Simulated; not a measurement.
# Hf4Ni2, r2SCAN: a self-consistent calculation at fixed positions

Program: an electronic-structure code (development build), plane waves with its own PAW datasets. The cell is a known structure type with other elements put in, at an estimated volume. It was generated, and needn't be a real material.

## Input

Lengths are in Å, energies in eV and positions fractional. Keys for the starting density, mixing and convergence are left out.

```yaml
crystal:
  lattice:
    - [0.0, 0.0, 5.555318]
    - [3.422224, -3.422224, 2.777659]
    - [3.422224, 3.422224, -2.777659]
  atoms:
    - { symbol: Hf, position: [0.6641, 0.5, 0.8282] }
    - { symbol: Hf, position: [0.1641, 0.1718, 0.5] }
    - { symbol: Hf, position: [0.3359, 0.5, 0.1718] }
    - { symbol: Hf, position: [0.8359, 0.8282, 0.5] }
    - { symbol: Ni, position: [0.25, 0.0, 0.0] }
    - { symbol: Ni, position: [0.75, 0.0, 0.0] }
kpoints:
  mp_grid: { grid: [4, 4, 4], shift: [0.0, 0.5, 0.5] }
magnetization:
  spin_polarized: false
scf:
  occupations: { method: fermi_dirac }
  lower_state_search: "off"
hamiltonian:
  pseudopotentials: { kind: paw }
  xc: r2scan
basis:
  ecutwfc: 500
```

## Result

- Free energy: -74623.1394 eV per cell, -12437.1899 eV per atom (its zero depends on the PAW datasets)
- Energy extrapolated to zero smearing: -74623.0102 eV per cell
- Valence electrons: 140
- k-points at the start of the run: 11
- Spin: not polarised

Electrons near each atom are the smooth valence density's integral over a sphere (radii in Å: Hf 1.40, Ni 1.38). The spheres may overlap, only waves up to 11 Å⁻¹ are summed, and the values aren't ionic charges.

| Atom | Electrons |
|---|---|
| Hf 1 | 23.69 |
| Hf 2 | 23.69 |
| Hf 3 | 23.69 |
| Hf 4 | 23.69 |
| Ni 5 | 17.55 |
| Ni 6 | 17.55 |

Long-wave Fourier components of the smooth valence density, as its integral over the cell times exp(-iG·r), in electrons:

| h k l | d, Å | Re | Im |
|---|---|---|---|
| 0 1 0 | 4.840 | 9.03 | 0.00 |
| 0 0 1 | 4.840 | 9.03 | 0.00 |
| 0 1 1 | 3.422 | -6.47 | 0.00 |
| 0 1 -1 | 3.422 | -6.47 | 0.00 |
| 2 1 -1 | 2.778 | 39.2 | 0.00 |
| 1 2 0 | 2.681 | -48.3 | 0.00 |
| 1 -1 -1 | 2.681 | -48.3 | 0.00 |
| 1 0 1 | 2.681 | -48.3 | 0.00 |
| 1 0 -2 | 2.681 | 48.3 | 0.00 |
| 1 1 1 | 2.681 | 48.3 | 0.00 |
| 1 1 -2 | 2.681 | -48.3 | 0.00 |
| 1 2 -1 | 2.681 | 48.3 | 0.00 |
| 1 -1 0 | 2.681 | 48.3 | 0.00 |
| 0 2 0 | 2.420 | 37.0 | 0.00 |

This state isn't known to be the ground state.
